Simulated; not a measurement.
# Zr2In2Au4, PBE: a self-consistent calculation at fixed positions

Program: an electronic-structure code (development build), plane waves with its own PAW datasets. The cell is a known structure type with other elements put in, at an estimated volume, with no exact symmetry. It was generated, and needn't be a real material.

## Input

Lengths are in Å, energies in eV and positions fractional. Keys for the starting density, mixing and convergence are left out.

```yaml
crystal:
  lattice:
    - [-3.38883765, 0.02453587, 3.3940886]
    - [3.44013773, 0.01558538, 3.44538868]
    - [-0.00895049, 6.56227094, 0.04012024]
  atoms:
    - { symbol: Zr, position: [0.962965, 0.025987, 0.504255] }
    - { symbol: Zr, position: [0.559114, 0.493507, 0.017914] }
    - { symbol: In, position: [0.986744, 0.03796, 0.011128] }
    - { symbol: In, position: [0.488804, 0.54974, 0.49723] }
    - { symbol: Au, position: [0.992156, 0.532868, 0.267503] }
    - { symbol: Au, position: [0.527843, 0.962016, 0.79707] }
    - { symbol: Au, position: [0.94045, 0.52515, 0.70947] }
    - { symbol: Au, position: [0.489543, 0.013329, 0.221818] }
kpoints:
  mp_grid: { grid: [4, 4, 3], shift: [0.5, 0.0, 0.0] }
magnetization:
  spin_polarized: false
scf:
  occupations: { method: fermi_dirac }
  lower_state_search: "off"
hamiltonian:
  pseudopotentials: { kind: paw }
  xc: pbe
basis:
  ecutwfc: 420
```

## Result

- Free energy: -72162.6585 eV per cell, -9020.3323 eV per atom (its zero depends on the PAW datasets)
- Energy extrapolated to zero smearing: -72162.5897 eV per cell
- Valence electrons: 126
- k-points at the start of the run: 24
- Spin: not polarised

Electrons near each atom are the smooth valence density's integral over a sphere (radii in Å: Zr 1.40, In 1.40, Au 1.40). The spheres may overlap, only waves up to 11 Å⁻¹ are summed, and the values aren't ionic charges.

| Atom | Electrons |
|---|---|
| Zr 1 | 10.00 |
| Zr 2 | 10.14 |
| In 3 | 11.63 |
| In 4 | 11.62 |
| Au 5 | 18.05 |
| Au 6 | 18.05 |
| Au 7 | 18.07 |
| Au 8 | 18.06 |

Long-wave Fourier components of the smooth valence density, as its integral over the cell times exp(-iG·r), in electrons:

| h k l | d, Å | Re | Im |
|---|---|---|---|
| 0 0 1 | 6.562 | 1.73 | -2.78 |
| 0 1 0 | 4.869 | 0.11 | 6.96 |
| 1 0 0 | 4.796 | -0.48 | 13.5 |
| 0 1 1 | 3.922 | 10.3 | -4.07 |
| 0 1 -1 | 3.898 | 17.8 | -4.28 |
| 1 0 1 | 3.891 | -14.7 | 1.39 |
| 1 0 -1 | 3.853 | -0.23 | 1.79 |
| 1 1 0 | 3.419 | -21.9 | -6.42 |
| 1 -1 0 | 3.414 | -20.4 | -0.95 |
| 0 0 2 | 3.281 | -16.7 | -3.41 |
| 1 1 1 | 3.047 | 3.37 | -1.86 |
| 1 -1 1 | 3.032 | -4.91 | -0.66 |
| 1 -1 -1 | 3.025 | 2.25 | -3.77 |
| 1 1 -1 | 3.018 | -6.42 | -1.13 |

This state isn't known to be the ground state.
